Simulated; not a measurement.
# Ba2Zn2P2F2, PBE: a self-consistent calculation at fixed positions

Program: an electronic-structure code (development build), plane waves with its own PAW datasets. The cell is strained, with displaced atoms. It was generated, and needn't be a real material.

## Input

Lengths are in Å, energies in eV and positions fractional. Keys for the starting density, mixing and convergence are left out.

```yaml
crystal:
  lattice:
    - [4.263741, 0.056715, -0.00597]
    - [0.056715, 4.204658, 0.068518]
    - [-0.013584, 0.155907, 9.681909]
  atoms:
    - { symbol: Ba, position: [0.250825, 0.245323, 0.327552] }
    - { symbol: Ba, position: [0.743211, 0.756315, 0.672324] }
    - { symbol: Zn, position: [0.241659, 0.745169, 0.993474] }
    - { symbol: Zn, position: [0.748715, 0.252644, 0.998628] }
    - { symbol: P, position: [0.73866, 0.738759, 0.145398] }
    - { symbol: P, position: [0.263699, 0.244255, 0.857979] }
    - { symbol: F, position: [0.252548, 0.723304, 0.502886] }
    - { symbol: F, position: [0.745148, 0.255299, 0.501675] }
kpoints:
  mp_grid: { grid: [4, 4, 2], shift: [0.5, 0.0, 0.0] }
magnetization:
  spin_polarized: false
scf:
  occupations: { method: fermi_dirac }
  lower_state_search: "off"
hamiltonian:
  pseudopotentials: { kind: paw }
  xc: pbe
basis:
  ecutwfc: 420
```

## Result

- Free energy: -21674.7611 eV per cell, -2709.3451 eV per atom (its zero depends on the PAW datasets)
- Energy extrapolated to zero smearing: -21674.7599 eV per cell
- Valence electrons: 68
- k-points at the start of the run: 16
- Spin: not polarised

Electrons near each atom are the smooth valence density's integral over a sphere (radii in Å: Ba 1.40, Zn 1.40, P 1.39, F 0.96). The spheres may overlap, only waves up to 11 Å⁻¹ are summed, and the values aren't ionic charges.

| Atom | Electrons |
|---|---|
| Ba 1 | 7.33 |
| Ba 2 | 7.34 |
| Zn 3 | 11.27 |
| Zn 4 | 11.27 |
| P 5 | 4.50 |
| P 6 | 4.54 |
| F 7 | 6.69 |
| F 8 | 6.69 |

Long-wave Fourier components of the smooth valence density, as its integral over the cell times exp(-iG·r), in electrons:

| h k l | d, Å | Re | Im |
|---|---|---|---|
| 0 0 1 | 9.678 | 6.66 | 0.69 |
| 0 0 2 | 4.839 | 24.7 | 0.65 |
| 1 0 0 | 4.263 | -0.63 | 0.01 |
| 0 1 0 | 4.202 | -1.48 | -0.10 |
| 1 0 -1 | 3.906 | 4.60 | 0.17 |
| 0 1 1 | 3.901 | -4.16 | 0.28 |
| 1 0 1 | 3.896 | -3.51 | -0.21 |
| 0 1 -1 | 3.809 | 5.21 | -0.23 |
| 0 0 3 | 3.226 | 9.79 | 1.92 |
| 0 1 2 | 3.225 | 8.38 | 0.02 |
| 1 0 -2 | 3.204 | -10.6 | -0.17 |
| 1 0 2 | 3.193 | 11.1 | 0.09 |
| 0 1 -2 | 3.123 | -11.1 | -0.38 |
| 1 1 0 | 3.033 | 17.2 | 1.19 |

This state isn't known to be the ground state.
